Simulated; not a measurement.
# AsF4, a composed functional: a self-consistent calculation at fixed positions

Program: an electronic-structure code (development build), plane waves with its own PAW datasets. The system is an isolated atom, molecule or cluster in a periodic box.

## Input

Lengths are in Å, energies in eV and positions fractional. Keys for the starting density, mixing and convergence are left out.

```yaml
crystal:
  lattice:
    - [11.634435, 0.0, 0.0]
    - [0.0, 11.634435, 0.0]
    - [0.0, 0.0, 11.634435]
  atoms:
    - { symbol: As, position: [0.5, 0.5, 0.5] }
    - { symbol: F, position: [0.586713034, 0.586713034, 0.586713034] }
    - { symbol: F, position: [0.586713034, 0.413286966, 0.413286966] }
    - { symbol: F, position: [0.413286966, 0.586713034, 0.413286966] }
    - { symbol: F, position: [0.413286966, 0.413286966, 0.586713034] }
kpoints:
  mp_grid: { grid: [1, 1, 1], shift: [0.0, 0.0, 0.0] }
magnetization:
  spin_polarized: false
scf:
  occupations: { method: gaussian, width: 0.0305 }
  lower_state_search: "off"
hamiltonian:
  pseudopotentials: { kind: paw }
  xc: { exchange: r2scan, correlation: pbe }
basis:
  ecutwfc: 500
```

## Result

- Free energy: -8100.0716 eV per cell, -1620.0143 eV per atom (its zero depends on the PAW datasets)
- Energy extrapolated to zero smearing: -8100.0630 eV per cell
- Valence electrons: 43
- k-points at the start of the run: 1
- Spin: not polarised

Electrons near each atom are the smooth valence density's integral over a sphere (radii in Å: As 1.40, F 0.96). The spheres may overlap, only waves up to 11 Å⁻¹ are summed, and the values aren't ionic charges.

| Atom | Electrons |
|---|---|
| As 1 | 15.85 |
| F 2 | 6.75 |
| F 3 | 6.75 |
| F 4 | 6.75 |
| F 5 | 6.75 |

Long-wave Fourier components of the smooth valence density, as its integral over the cell times exp(-iG·r), in electrons:

| h k l | d, Å | Re | Im |
|---|---|---|---|
| 0 0 1 | 11.634 | -37.9 | 0.00 |
| 0 1 0 | 11.634 | -37.9 | 0.00 |
| 1 0 0 | 11.634 | -37.9 | 0.00 |
| 0 1 1 | 8.227 | 33.6 | 0.00 |
| 0 1 -1 | 8.227 | 33.6 | 0.00 |
| 1 0 1 | 8.227 | 33.6 | 0.00 |
| 1 0 -1 | 8.227 | 33.6 | 0.00 |
| 1 1 0 | 8.227 | 33.6 | 0.00 |
| 1 -1 0 | 8.227 | 33.6 | 0.00 |
| 1 1 1 | 6.717 | -30.0 | -3.80 |
| 1 1 -1 | 6.717 | -30.0 | 3.80 |
| 1 -1 1 | 6.717 | -30.0 | 3.80 |
| 1 -1 -1 | 6.717 | -30.0 | -3.80 |
| 0 0 2 | 5.817 | 24.9 | 0.00 |

This state isn't known to be the ground state.
